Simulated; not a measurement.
# Bi2O2I2C2B4Li4, RPBE: a self-consistent calculation at fixed positions

Program: an electronic-structure code (development build), plane waves with its own PAW datasets. The cell is a stack of two films. It was generated, and needn't be a real material.

## Input

Lengths are in Å, energies in eV and positions fractional. Keys for the starting density, mixing and convergence are left out.

```yaml
crystal:
  lattice:
    - [4.144587, 0.007847, 0.000307]
    - [-0.014681, -7.813474, 0.010523]
    - [0.000582, -0.010667, 7.870161]
  atoms:
    - { symbol: Bi, position: [0.804364, 0.730924, 0.407256] }
    - { symbol: Bi, position: [0.272592, 0.657466, 0.077099] }
    - { symbol: O, position: [0.793643, 0.750159, 0.120452] }
    - { symbol: O, position: [0.304364, 0.60437, 0.36584] }
    - { symbol: I, position: [0.698672, 0.387113, 0.21033] }
    - { symbol: I, position: [0.301248, 0.00665, 0.296495] }
    - { symbol: C, position: [0.671925, 0.615971, 0.93829] }
    - { symbol: C, position: [0.186644, 0.160013, 0.683758] }
    - { symbol: B, position: [0.869984, 0.407771, 0.915861] }
    - { symbol: B, position: [0.176006, 0.310183, 0.572292] }
    - { symbol: B, position: [0.460032, 0.42595, 0.957302] }
    - { symbol: B, position: [0.178765, 0.345104, 0.799772] }
    - { symbol: Li, position: [0.694928, 0.894506, 0.677498] }
    - { symbol: Li, position: [0.172204, 0.870126, 0.910685] }
    - { symbol: Li, position: [0.189634, 0.580195, 0.682836] }
    - { symbol: Li, position: [0.694505, 0.180767, 0.931641] }
kpoints:
  mp_grid: { grid: [4, 3, 3], shift: [0.5, 0.0, 0.0] }
magnetization:
  spin_polarized: false
scf:
  occupations: { method: gaussian, width: 0.234 }
  lower_state_search: "off"
hamiltonian:
  pseudopotentials: { kind: paw }
  xc: rpbe
basis:
  ecutwfc: 420
```

## Result

- Free energy: -42942.5442 eV per cell, -2683.9090 eV per atom (its zero depends on the PAW datasets)
- Energy extrapolated to zero smearing: -42942.4800 eV per cell
- Valence electrons: 108
- k-points at the start of the run: 18
- Spin: not polarised

Electrons near each atom are the smooth valence density's integral over a sphere (radii in Å: Bi 1.40, O 0.95, I 1.40, C 1.06, B 1.15, Li 1.40). The spheres may overlap, only waves up to 11 Å⁻¹ are summed, and the values aren't ionic charges.

| Atom | Electrons |
|---|---|
| Bi 1 | 12.82 |
| Bi 2 | 13.41 |
| O 3 | 5.69 |
| O 4 | 5.59 |
| I 5 | 15.24 |
| I 6 | 15.14 |
| C 7 | 3.86 |
| C 8 | 3.81 |
| B 9 | 3.16 |
| B 10 | 2.99 |
| B 11 | 3.40 |
| B 12 | 3.29 |
| Li 13 | 2.56 |
| Li 14 | 3.01 |
| Li 15 | 2.88 |
| Li 16 | 2.98 |

Long-wave Fourier components of the smooth valence density, as its integral over the cell times exp(-iG·r), in electrons:

| h k l | d, Å | Re | Im |
|---|---|---|---|
| 0 0 1 | 7.870 | 7.91 | -33.7 |
| 0 1 0 | 7.813 | -14.9 | 17.2 |
| 0 1 1 | 5.552 | -1.49 | 1.94 |
| 0 1 -1 | 5.537 | -24.0 | -2.82 |
| 1 0 0 | 4.145 | -4.97 | -3.38 |
| 0 0 2 | 3.935 | -10.0 | 4.17 |
| 0 2 0 | 3.907 | -4.38 | -3.79 |
| 1 0 1 | 3.667 | -0.55 | 10.3 |
| 1 -1 0 | 3.667 | 0.67 | -14.6 |
| 1 0 -1 | 3.667 | -7.88 | -6.62 |
| 1 1 0 | 3.656 | 1.84 | -8.43 |
| 0 1 2 | 3.518 | -11.4 | 21.7 |
| 0 1 -2 | 3.511 | -3.69 | 7.88 |
| 0 2 1 | 3.503 | -0.96 | -2.86 |

This state isn't known to be the ground state.
